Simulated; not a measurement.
# Ga2H2Sr, r2SCAN with spin-orbit coupling: a self-consistent calculation at fixed positions

Program: an electronic-structure code (development build), plane waves with its own PAW datasets. The cell is strained, with displaced atoms. It was generated, and needn't be a real material.

## Input

Lengths are in Å, energies in eV and positions fractional. Keys for the starting density, mixing and convergence are left out.

```yaml
crystal:
  lattice:
    - [2.144979, 4.028113, 0.06467]
    - [-2.170749, 4.042992, -0.033708]
    - [0.105226, 0.019121, 4.527316]
  atoms:
    - { symbol: Ga, position: [0.351397, 0.313676, 0.462655] }
    - { symbol: Ga, position: [0.709577, 0.655556, 0.563177] }
    - { symbol: H, position: [0.334281, 0.381078, 0.131179] }
    - { symbol: H, position: [0.704721, 0.616075, 0.898686] }
    - { symbol: Sr, position: [0.986417, 0.993651, 0.948763] }
kpoints:
  mp_grid: { grid: [5, 5, 4], shift: [0.5, 0.5, 0.0] }
magnetization:
  noncollinear: true
  spin_orbit: true
scf:
  occupations: { method: gaussian, width: 0.049 }
hamiltonian:
  pseudopotentials: { kind: paw_fr }
  xc: r2scan
basis:
  ecutwfc: 500
```

## Result

- Free energy: -11160.1962 eV per cell, -2232.0392 eV per atom (its zero depends on the PAW datasets)
- Energy extrapolated to zero smearing: -11160.1962 eV per cell
- Valence electrons: 38
- k-points at the start of the run: 51
- Spin: spinor wavefunctions, with every site's spin moment under 0.01 μB

Electrons near each atom are the smooth valence density's integral over a sphere (radii in Å: Ga 1.40, H 0.66, Sr 1.40). The spheres may overlap, only waves up to 11 Å⁻¹ are summed, and the values aren't ionic charges.

| Atom | Electrons |
|---|---|
| Ga 1 | 12.34 |
| Ga 2 | 12.36 |
| H 3 | 0.73 |
| H 4 | 0.73 |
| Sr 5 | 8.05 |

Long-wave Fourier components of the smooth valence density, as the integral over the cell of the density times exp(-iG·r), in electrons:

| h k l | d, Å | Re | Im |
|---|---|---|---|
| 0 0 1 | 4.524 | -13.1 | 3.72 |
| 1 1 0 | 4.035 | -6.69 | 2.02 |
| 0 1 0 | 3.814 | -5.11 | -0.73 |
| 1 0 0 | 3.792 | -3.49 | 2.27 |
| 1 1 1 | 3.024 | 19.3 | -0.70 |
| 1 1 -1 | 2.999 | 8.87 | -0.95 |
| 1 0 1 | 2.972 | 5.17 | 1.47 |
| 0 1 -1 | 2.970 | 17.2 | 1.05 |
| 0 1 1 | 2.865 | 5.86 | 1.70 |
| 1 0 -1 | 2.845 | 16.7 | -2.37 |
| 1 2 0 | 2.290 | 19.2 | 0.42 |
| 2 1 0 | 2.275 | 18.4 | -3.85 |
| 0 0 2 | 2.262 | 14.7 | -0.23 |
| 1 -1 0 | 2.156 | 17.6 | -4.13 |

This state isn't known to be the ground state.
